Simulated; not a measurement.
# Eu2Se8P2K2, PBE: a self-consistent calculation at fixed positions

Program: an electronic-structure code (development build), plane waves with its own PAW datasets. The cell is a crystal's, with a point defect. It was generated, and needn't be a real material.

## Input

Lengths are in Å, energies in eV and positions fractional. Keys for the starting density, mixing and convergence are left out.

```yaml
crystal:
  lattice:
    - [6.686285, -0.038103, 0.149209]
    - [-0.038688, 6.907552, 0.088695]
    - [-2.493898, 0.125212, 8.235348]
  atoms:
    - { symbol: Eu, position: [0.730668, 0.248667, 0.543138] }
    - { symbol: Eu, position: [0.259833, 0.745561, 0.458373] }
    - { symbol: Se, position: [0.077534, 0.256224, 0.828894] }
    - { symbol: Se, position: [0.902156, 0.745008, 0.154332] }
    - { symbol: Se, position: [0.131149, 0.254493, 0.447032] }
    - { symbol: Se, position: [0.861099, 0.73872, 0.548196] }
    - { symbol: P, position: [0.494972, 0.002179, 0.251677] }
    - { symbol: Se, position: [0.507479, 0.502129, 0.737165] }
    - { symbol: Se, position: [0.513418, 0.999546, 0.748249] }
    - { symbol: Se, position: [0.495005, 0.506233, 0.256562] }
    - { symbol: K, position: [0.765743, 0.24698, 0.075611] }
    - { symbol: K, position: [0.226544, 0.758856, 0.932839] }
    - { symbol: P, position: [0.302431, 0.255124, 0.690784] }
    - { symbol: Se, position: [0.713597, 0.751646, 0.312639] }
kpoints:
  mp_grid: { grid: [3, 3, 2], shift: [0.0, 0.0, 0.5] }
magnetization:
  spin_polarized: false
scf:
  occupations: { method: fermi_dirac }
  lower_state_search: "off"
hamiltonian:
  pseudopotentials: { kind: paw }
  xc: pbe
basis:
  ecutwfc: 420
```

## Result

- Free energy: -65866.2777 eV per cell, -4704.7341 eV per atom (its zero depends on the PAW datasets)
- Energy extrapolated to zero smearing: -65865.3714 eV per cell
- Valence electrons: 190
- k-points at the start of the run: 9
- Spin: not polarised

Electrons near each atom are the smooth valence density's integral over a sphere (radii in Å: Eu 1.40, Se 1.40, P 1.39, K 1.40). The spheres may overlap, only waves up to 11 Å⁻¹ are summed, and the values aren't ionic charges.

| Atom | Electrons |
|---|---|
| Eu 1 | 14.72 |
| Eu 2 | 14.71 |
| Se 3 | 15.20 |
| Se 4 | 15.34 |
| Se 5 | 15.23 |
| Se 6 | 15.49 |
| P 7 | 4.49 |
| Se 8 | 15.20 |
| Se 9 | 15.13 |
| Se 10 | 15.21 |
| K 11 | 7.84 |
| K 12 | 7.84 |
| P 13 | 5.39 |
| Se 14 | 16.18 |

Long-wave Fourier components of the smooth valence density, as the integral over the cell of the density times exp(-iG·r), in electrons:

| h k l | d, Å | Re | Im |
|---|---|---|---|
| 0 0 1 | 8.287 | -37.4 | 0.89 |
| 0 1 0 | 6.905 | -12.6 | 11.2 |
| 1 0 0 | 6.442 | -9.17 | 13.6 |
| 1 0 -1 | 5.913 | -16.1 | 4.33 |
| 0 1 1 | 5.375 | 35.6 | 7.22 |
| 0 1 -1 | 5.237 | -29.2 | -12.7 |
| 1 -1 0 | 4.719 | 19.2 | 3.87 |
| 1 1 0 | 4.702 | -2.43 | -2.20 |
| 1 -1 -1 | 4.541 | 2.76 | 18.2 |
| 1 0 1 | 4.531 | 18.8 | -10.2 |
| 1 1 -1 | 4.443 | -4.68 | 1.36 |
| 0 0 2 | 4.143 | -14.6 | 4.58 |
| 1 0 -2 | 4.008 | 11.4 | -7.96 |
| 1 1 1 | 3.809 | 12.3 | 0.61 |

This state isn't known to be the ground state. Spin polarisation was switched off, and a magnetic state may lie much lower.
